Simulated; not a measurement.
# KYS2, PBE: a self-consistent calculation at fixed positions

Program: an electronic-structure code (development build), plane waves with its own PAW datasets. The cell is a known structure type with other elements put in, at an estimated volume. It was generated, and needn't be a real material.

## Input

Lengths are in Å, energies in eV and positions fractional. Keys for the starting density, mixing and convergence are left out.

```yaml
crystal:
  lattice:
    - [1.997348, 3.459506, 0.0]
    - [-1.997348, 3.459506, 0.0]
    - [-1.997348, 1.153165, 7.230057]
  atoms:
    - { symbol: K, position: [0.0, 0.0, 0.0] }
    - { symbol: "Y", position: [0.5, 0.0, 0.5] }
    - { symbol: S, position: [0.2345, 0.531, 0.7035] }
    - { symbol: S, position: [0.7655, 0.469, 0.2965] }
kpoints:
  mp_grid: { grid: [5, 6, 3], shift: [0.0, 0.0, 0.5] }
magnetization:
  spin_polarized: false
scf:
  occupations: { method: fermi_dirac }
  lower_state_search: "off"
hamiltonian:
  pseudopotentials: { kind: paw }
  xc: pbe
basis:
  ecutwfc: 420
```

## Result

- Free energy: -7198.2103 eV per cell, -1799.5526 eV per atom (its zero depends on the PAW datasets)
- Energy extrapolated to zero smearing: -7198.2103 eV per cell
- Valence electrons: 32
- k-points at the start of the run: 46
- Spin: not polarised

Electrons near each atom are the smooth valence density's integral over a sphere (radii in Å: K 1.40, Y 1.40, S 1.32). The spheres may overlap, only waves up to 11 Å⁻¹ are summed, and the values aren't ionic charges.

| Atom | Electrons |
|---|---|
| K 1 | 7.87 |
| Y 2 | 8.85 |
| S 3 | 5.42 |
| S 4 | 5.42 |

Long-wave Fourier components of the smooth valence density, as its integral over the cell times exp(-iG·r), in electrons:

| h k l | d, Å | Re | Im |
|---|---|---|---|
| 0 0 1 | 7.230 | -4.52 | 0.00 |
| 0 0 2 | 3.615 | 6.22 | 0.00 |
| 1 0 0 | 3.416 | 0.34 | 0.00 |
| 1 1 0 | 3.416 | 0.34 | 0.00 |
| 0 1 1 | 3.416 | 0.34 | 0.00 |
| 0 1 0 | 3.296 | 5.09 | 0.00 |
| 1 0 -1 | 3.296 | 5.09 | 0.00 |
| 1 1 1 | 3.296 | 5.09 | 0.00 |
| 1 0 1 | 2.917 | 14.8 | 0.00 |
| 1 1 -1 | 2.917 | 14.8 | 0.00 |
| 0 1 2 | 2.917 | 14.8 | 0.00 |
| 0 1 -1 | 2.705 | 2.01 | 0.00 |
| 1 0 -2 | 2.705 | 2.01 | 0.00 |
| 1 1 2 | 2.705 | 2.01 | 0.00 |

This state isn't known to be the ground state.
